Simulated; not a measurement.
# Ni2S2, a composed functional +U: a self-consistent calculation at fixed positions

Program: an electronic-structure code (development build), plane waves with its own PAW datasets. The cell is a crystal's, with a point defect. It was generated, and needn't be a real material.

## Input

Lengths are in Å, energies in eV and positions fractional. Keys for the starting density, mixing and convergence are left out.

```yaml
crystal:
  lattice:
    - [4.026207, 0.058613, 0.002172]
    - [0.09663, 4.056202, 0.069597]
    - [0.040739, 0.108058, 4.086031]
  atoms:
    - { symbol: Ni, position: [0.763619, 0.523878, 0.272615] }
    - { symbol: Ni, position: [0.2467, 0.763508, 0.522241] }
    - { symbol: S, position: [0.254996, 0.254968, 0.250519] }
    - { symbol: S, position: [0.778441, 0.765393, 0.732458] }
kpoints:
  mp_grid: { grid: [5, 5, 5], shift: [0.0, 0.5, 0.5] }
magnetization:
  spin_polarized: false
scf:
  occupations: { method: fermi_dirac }
  lower_state_search: "off"
hamiltonian:
  pseudopotentials: { kind: paw }
  xc: { exchange: r2scan, correlation: pbe }
  hubbard:
    projectors: all-electron-ortho-atomic
    sites: [{ species: Ni, l: d, u_eff: 6.75 }]
basis:
  ecutwfc: 500
```

## Result

- Free energy: -13495.9097 eV per cell, -3373.9774 eV per atom (its zero depends on the PAW datasets)
- Energy extrapolated to zero smearing: -13495.8803 eV per cell
- Valence electrons: 48
- k-points at the start of the run: 63
- Spin: not polarised

Electrons near each atom are the smooth valence density's integral over a sphere (radii in Å: Ni 1.38, S 1.32). The spheres may overlap, only waves up to 11 Å⁻¹ are summed, and the values aren't ionic charges.

| Atom | Electrons |
|---|---|
| Ni 1 | 17.91 |
| Ni 2 | 18.04 |
| S 3 | 5.38 |
| S 4 | 5.58 |

Eigenvalues of the Hubbard occupation matrices (for one spin):

- Ni 1 3d: 0.58 0.90 0.97 0.98 0.98
- Ni 2 3d: 0.59 0.91 0.96 0.98 0.98

Long-wave Fourier components of the smooth valence density, as its integral over the cell times exp(-iG·r), in electrons:

| h k l | d, Å | Re | Im |
|---|---|---|---|
| 0 0 1 | 4.084 | -17.8 | -13.0 |
| 0 1 0 | 4.051 | -13.5 | 17.4 |
| 1 0 0 | 4.024 | 2.20 | -0.11 |
| 0 1 1 | 2.941 | -4.01 | -0.17 |
| 1 1 0 | 2.910 | 5.47 | -13.1 |
| 1 0 1 | 2.879 | 9.80 | 10.4 |
| 1 0 -1 | 2.853 | -10.8 | 11.6 |
| 0 1 -1 | 2.816 | 5.12 | -27.0 |
| 1 -1 0 | 2.802 | -7.74 | -14.8 |
| 1 1 1 | 2.414 | -23.2 | 6.91 |
| 1 -1 -1 | 2.336 | 22.8 | 5.37 |
| 1 1 -1 | 2.329 | 0.39 | -2.07 |
| 1 -1 1 | 2.285 | 0.00 | 0.59 |
| 0 0 2 | 2.042 | -1.74 | -0.09 |

This state isn't known to be the ground state.
